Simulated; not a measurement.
# O6H6Yb2, r2SCAN: a self-consistent calculation at fixed positions

Program: an electronic-structure code (development build), plane waves with its own PAW datasets. The cell is a known structure type with other elements put in, then strained and with its atoms displaced. It was generated, and needn't be a real material.

## Input

Lengths are in Å, energies in eV and positions fractional. Keys for the starting density, mixing and convergence are left out.

```yaml
crystal:
  lattice:
    - [6.065094, -0.038573, 0.01567]
    - [-3.065952, 5.193452, 0.00887]
    - [0.00887, 0.010919, 3.453324]
  atoms:
    - { symbol: O, position: [0.400101, 0.31519, 0.246922] }
    - { symbol: O, position: [0.083526, 0.395134, 0.751617] }
    - { symbol: O, position: [0.687354, 0.083889, 0.240733] }
    - { symbol: O, position: [0.601045, 0.684013, 0.755008] }
    - { symbol: O, position: [0.91656, 0.602727, 0.244617] }
    - { symbol: O, position: [0.309921, 0.913543, 0.746092] }
    - { symbol: H, position: [0.253928, 0.138801, 0.2594] }
    - { symbol: H, position: [0.114834, 0.254251, 0.746746] }
    - { symbol: H, position: [0.861093, 0.114664, 0.252] }
    - { symbol: H, position: [0.743332, 0.854745, 0.752805] }
    - { symbol: H, position: [0.887693, 0.740503, 0.24709] }
    - { symbol: H, position: [0.134778, 0.882216, 0.745776] }
    - { symbol: Yb, position: [0.335865, 0.669261, 0.247432] }
    - { symbol: Yb, position: [0.669354, 0.331347, 0.750591] }
kpoints:
  mp_grid: { grid: [4, 4, 5], shift: [0.5, 0.0, 0.5] }
magnetization:
  spin_polarized: false
scf:
  occupations: { method: fermi_dirac }
  lower_state_search: standard
hamiltonian:
  pseudopotentials: { kind: paw }
  xc: r2scan
basis:
  ecutwfc: 500
```

## Result

- Free energy: -31128.6411 eV per cell, -2223.4744 eV per atom (its zero depends on the PAW datasets)
- Energy extrapolated to zero smearing: -31128.3734 eV per cell
- Valence electrons: 90
- k-points at the start of the run: 40
- Spin: not polarised

Electrons near each atom are the smooth valence density's integral over a sphere (radii in Å: O 0.95, H 0.66, Yb 1.40). The spheres may overlap, only waves up to 11 Å⁻¹ are summed, and the values aren't ionic charges.

| Atom | Electrons |
|---|---|
| O 1 | 5.91 |
| O 2 | 5.93 |
| O 3 | 5.93 |
| O 4 | 5.94 |
| O 5 | 5.96 |
| O 6 | 5.91 |
| H 7 | 1.05 |
| H 8 | 1.09 |
| H 9 | 1.06 |
| H 10 | 1.14 |
| H 11 | 1.17 |
| H 12 | 1.04 |
| Yb 13 | 22.08 |
| Yb 14 | 22.08 |

Long-wave Fourier components of the smooth valence density, as its integral over the cell times exp(-iG·r), in electrons:

| h k l | d, Å | Re | Im |
|---|---|---|---|
| 1 -1 0 | 5.262 | -22.7 | 0.23 |
| 1 0 0 | 5.203 | -22.1 | 0.33 |
| 0 1 0 | 5.174 | -21.8 | 0.07 |
| 0 0 1 | 3.453 | 0.93 | 0.01 |
| 2 -1 0 | 3.032 | 21.9 | -1.01 |
| 1 -2 0 | 3.015 | 21.7 | -0.31 |
| 1 1 0 | 2.982 | 22.3 | -0.64 |
| 1 -1 1 | 2.889 | 19.5 | 0.07 |
| 1 0 1 | 2.888 | -20.0 | 0.84 |
| 1 -1 -1 | 2.885 | -19.8 | 0.62 |
| 0 1 1 | 2.881 | 19.8 | 0.07 |
| 1 0 -1 | 2.867 | 19.5 | -0.21 |
| 0 1 -1 | 2.864 | -20.3 | 0.21 |
| 2 -2 0 | 2.631 | -15.0 | 0.46 |

This state isn't known to be the ground state.
